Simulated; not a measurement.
# TmTe6Eu2Re, PBE +U: a self-consistent calculation at fixed positions

Program: an electronic-structure code (development build), plane waves with its own PAW datasets. The cell is a known structure type with other elements put in, at an estimated volume. It was generated, and needn't be a real material.

## Input

Lengths are in Å, energies in eV and positions fractional. Keys for the starting density, mixing and convergence are left out.

```yaml
crystal:
  lattice:
    - [0.0, 5.20562652, 5.20562652]
    - [5.20562652, 0.0, 5.20562652]
    - [5.20562652, 5.20562652, 0.0]
  atoms:
    - { symbol: Tm, position: [0.5, 0.5, 0.5], spin: 2.0 }
    - { symbol: Te, position: [0.75, 0.25, 0.25] }
    - { symbol: Te, position: [0.25, 0.75, 0.25] }
    - { symbol: Te, position: [0.25, 0.75, 0.75] }
    - { symbol: Te, position: [0.75, 0.25, 0.75] }
    - { symbol: Te, position: [0.25, 0.25, 0.75] }
    - { symbol: Te, position: [0.75, 0.75, 0.25] }
    - { symbol: Eu, position: [0.25, 0.25, 0.25], spin: -7.0 }
    - { symbol: Eu, position: [0.75, 0.75, 0.75], spin: 7.0 }
    - { symbol: Re, position: [0.0, 0.0, 0.0], spin: -2.0 }
kpoints:
  mp_grid: { grid: [3, 3, 3], shift: [0.0, 0.0, 0.0] }
magnetization:
  spin_polarized: true
scf:
  occupations: { method: fermi_dirac }
hamiltonian:
  pseudopotentials: { kind: paw }
  xc: pbe
  hubbard:
    projectors: all-electron-ortho-atomic
    sites:
      - { species: Eu, l: f, u_eff: 2.55 }
      - { species: Tm, l: f, u_eff: 5.47 }
basis:
  ecutwfc: 420
```

## Result

- Free energy: -83193.7543 eV per cell, -8319.3754 eV per atom (its zero depends on the PAW datasets)
- Energy extrapolated to zero smearing: -83193.6214 eV per cell
- Valence electrons: 168
- k-points at the start of the run: 4
- Spin: collinear
- Total spin moment of the cell: about 1.5 μB

Electrons near each atom are the smooth valence density's integral over a sphere (radii in Å: Tm 1.40, Te 1.40, Eu 1.40, Re 1.40). The spheres may overlap, only waves up to 11 Å⁻¹ are summed, and the values aren't ionic charges. The spin moments are the program's own, from other spheres that don't overlap.

| Atom | Electrons | Spin moment, μB |
|---|---|---|
| Tm 1 | 21.72 | 1.14 |
| Te 2 | 14.30 | 0.01 |
| Te 3 | 14.30 | 0.01 |
| Te 4 | 14.30 | 0.01 |
| Te 5 | 14.30 | 0.01 |
| Te 6 | 14.30 | 0.01 |
| Te 7 | 14.30 | 0.01 |
| Eu 8 | 14.71 | -6.96 |
| Eu 9 | 14.71 | 6.97 |
| Re 10 | 13.87 | 0.13 |

Long-wave Fourier components of the smooth valence density, as its integral over the cell times exp(-iG·r), in electrons:

| h k l | d, Å | Re | Im |
|---|---|---|---|
| 0 0 1 | 6.011 | -7.84 | 0.00 |
| 0 1 0 | 6.011 | -7.84 | 0.00 |
| 1 0 0 | 6.011 | -7.84 | 0.00 |
| 1 1 1 | 6.011 | -7.84 | 0.00 |
| 0 1 1 | 5.206 | 31.2 | 0.00 |
| 1 0 1 | 5.206 | 31.2 | 0.00 |
| 1 1 0 | 5.206 | 31.2 | 0.00 |
| 0 1 -1 | 3.681 | 28.1 | 0.00 |
| 1 0 -1 | 3.681 | 28.1 | 0.00 |
| 1 1 2 | 3.681 | 28.1 | 0.00 |
| 1 2 1 | 3.681 | 28.1 | 0.00 |
| 1 -1 0 | 3.681 | 28.1 | 0.00 |
| 2 1 1 | 3.681 | 28.1 | 0.00 |
| 0 1 2 | 3.139 | -7.57 | 0.00 |

This state isn't known to be the ground state. An open f shell has many self-consistent states, and a run often ends in a higher one.
